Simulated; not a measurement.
# Sn2Mg2Sr, PBE: a self-consistent calculation at fixed positions

Program: an electronic-structure code (development build), plane waves with its own PAW datasets. The cell is a known structure type with other elements put in, at an estimated volume. It was generated, and needn't be a real material.

## Input

Lengths are in Å, energies in eV and positions fractional. Keys for the starting density, mixing and convergence are left out.

```yaml
crystal:
  lattice:
    - [2.065091, 3.576842, 0.0]
    - [-2.065091, 3.576842, 0.0]
    - [0.0, -2.384561, 8.752891]
  atoms:
    - { symbol: Sn, position: [0.0, 0.0, 0.0] }
    - { symbol: Sn, position: [0.5831, 0.5831, 0.7493] }
    - { symbol: Mg, position: [0.3848, 0.3848, 0.1544] }
    - { symbol: Mg, position: [0.2, 0.2, 0.6] }
    - { symbol: Sr, position: [0.7918, 0.7918, 0.3754] }
kpoints:
  mp_grid: { grid: [5, 5, 2], shift: [0.0, 0.0, 0.5] }
magnetization:
  spin_polarized: false
scf:
  occupations: { method: cold, width: 0.0504 }
  lower_state_search: "off"
hamiltonian:
  pseudopotentials: { kind: paw }
  xc: pbe
basis:
  ecutwfc: 420
```

## Result

- Free energy: -19438.3785 eV per cell, -3887.6757 eV per atom (its zero depends on the PAW datasets)
- Energy extrapolated to zero smearing: -19438.3780 eV per cell
- Valence electrons: 58
- k-points at the start of the run: 15
- Spin: not polarised

Electrons near each atom are the smooth valence density's integral over a sphere (radii in Å: Sn 1.40, Mg 1.40, Sr 1.40). The spheres may overlap, only waves up to 11 Å⁻¹ are summed, and the values aren't ionic charges.

| Atom | Electrons |
|---|---|
| Sn 1 | 12.26 |
| Sn 2 | 12.28 |
| Mg 3 | 9.14 |
| Mg 4 | 9.15 |
| Sr 5 | 8.15 |

Long-wave Fourier components of the smooth valence density, as its integral over the cell times exp(-iG·r), in electrons:

| h k l | d, Å | Re | Im |
|---|---|---|---|
| 0 0 1 | 8.753 | 4.32 | 4.47 |
| 0 0 2 | 4.376 | -0.40 | -9.05 |
| 0 1 0 | 3.544 | -0.69 | -2.37 |
| 1 0 0 | 3.544 | -0.69 | -2.37 |
| 1 1 -1 | 3.544 | -0.69 | 2.36 |
| 0 1 -1 | 3.451 | 3.93 | 2.17 |
| 1 0 -1 | 3.451 | 3.93 | 2.17 |
| 1 1 0 | 3.451 | 3.93 | -2.17 |
| 0 1 1 | 3.141 | 1.90 | -2.91 |
| 1 0 1 | 3.141 | 1.90 | -2.91 |
| 1 1 -2 | 3.141 | 1.90 | 2.91 |
| 0 1 -2 | 2.956 | 32.5 | -8.42 |
| 1 0 -2 | 2.956 | 32.5 | -8.42 |
| 1 1 1 | 2.956 | 32.5 | 8.43 |

This state isn't known to be the ground state.
